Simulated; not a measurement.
# Sn2Te2, a composed functional: a self-consistent calculation at fixed positions

Program: an electronic-structure code (development build), plane waves with its own PAW datasets. The cell is strained, with displaced atoms. It was generated, and needn't be a real material.

## Input

Lengths are in Å, energies in eV and positions fractional. Keys for the starting density, mixing and convergence are left out.

```yaml
crystal:
  lattice:
    - [-3.176595, 6.292237, 3.111736]
    - [3.158591, -0.021456, 3.136644]
    - [3.160697, 3.14995, -0.023562]
  atoms:
    - { symbol: Sn, position: [0.987629, 0.012832, 0.015372] }
    - { symbol: Sn, position: [0.505946, 0.490887, 0.00971] }
    - { symbol: Te, position: [0.245086, 0.726386, 0.514591] }
    - { symbol: Te, position: [0.761133, 0.260224, 0.497572] }
kpoints:
  mp_grid: { grid: [2, 3, 3], shift: [0, 0, 0] }
magnetization:
  spin_polarized: false
scf:
  occupations: { method: gaussian, width: 0.1984 }
hamiltonian:
  pseudopotentials: { kind: paw }
  xc:
    exchange: pbe
    correlation: pbe
    exx: { coeff: 0.302, omega: 0.264 }
basis:
  ecutwfc: 420
```

## Result

The hybrid ran on the mesh above. Its free energy and density were then corrected to a 3×5×5 mesh, by adding the change that a PBE run showed between the two meshes.

- Free energy: -26029.9173 eV per cell, -6507.4793 eV per atom (its zero depends on the PAW datasets)
- Valence electrons: 60
- k-points at the start of the run: 10
- Spin: not polarised

Electrons near each atom are the smooth valence density's integral over a sphere (radii in Å: Sn 1.40, Te 1.40). The spheres may overlap, only waves up to 11 Å⁻¹ are summed, and the values aren't ionic charges.

| Atom | Electrons |
|---|---|
| Sn 1 | 12.05 |
| Sn 2 | 11.99 |
| Te 3 | 14.10 |
| Te 4 | 14.14 |

Long-wave Fourier components of the smooth valence density, as its integral over the cell times exp(-iG·r), in electrons:

| h k l | d, Å | Re | Im |
|---|---|---|---|
| 1 0 0 | 7.268 | 1.43 | 1.37 |
| 1 0 1 | 3.814 | 0.12 | 0.75 |
| 0 1 1 | 3.803 | 1.05 | -1.63 |
| 0 1 0 | 3.802 | -2.39 | -1.41 |
| 0 0 1 | 3.656 | -3.17 | -0.64 |
| 1 -1 0 | 3.653 | -3.21 | 1.93 |
| 2 0 0 | 3.634 | -3.12 | 1.59 |
| 1 1 1 | 3.620 | -3.03 | -0.96 |
| 1 -1 -1 | 3.164 | 36.3 | 1.36 |
| 2 0 1 | 3.153 | 36.3 | -2.16 |
| 1 1 0 | 3.142 | 36.1 | 0.59 |
| 2 -1 0 | 2.905 | -0.04 | 2.88 |
| 1 0 -1 | 2.903 | -1.99 | 1.15 |
| 2 1 1 | 2.871 | -2.72 | 0.54 |

This state isn't known to be the ground state.
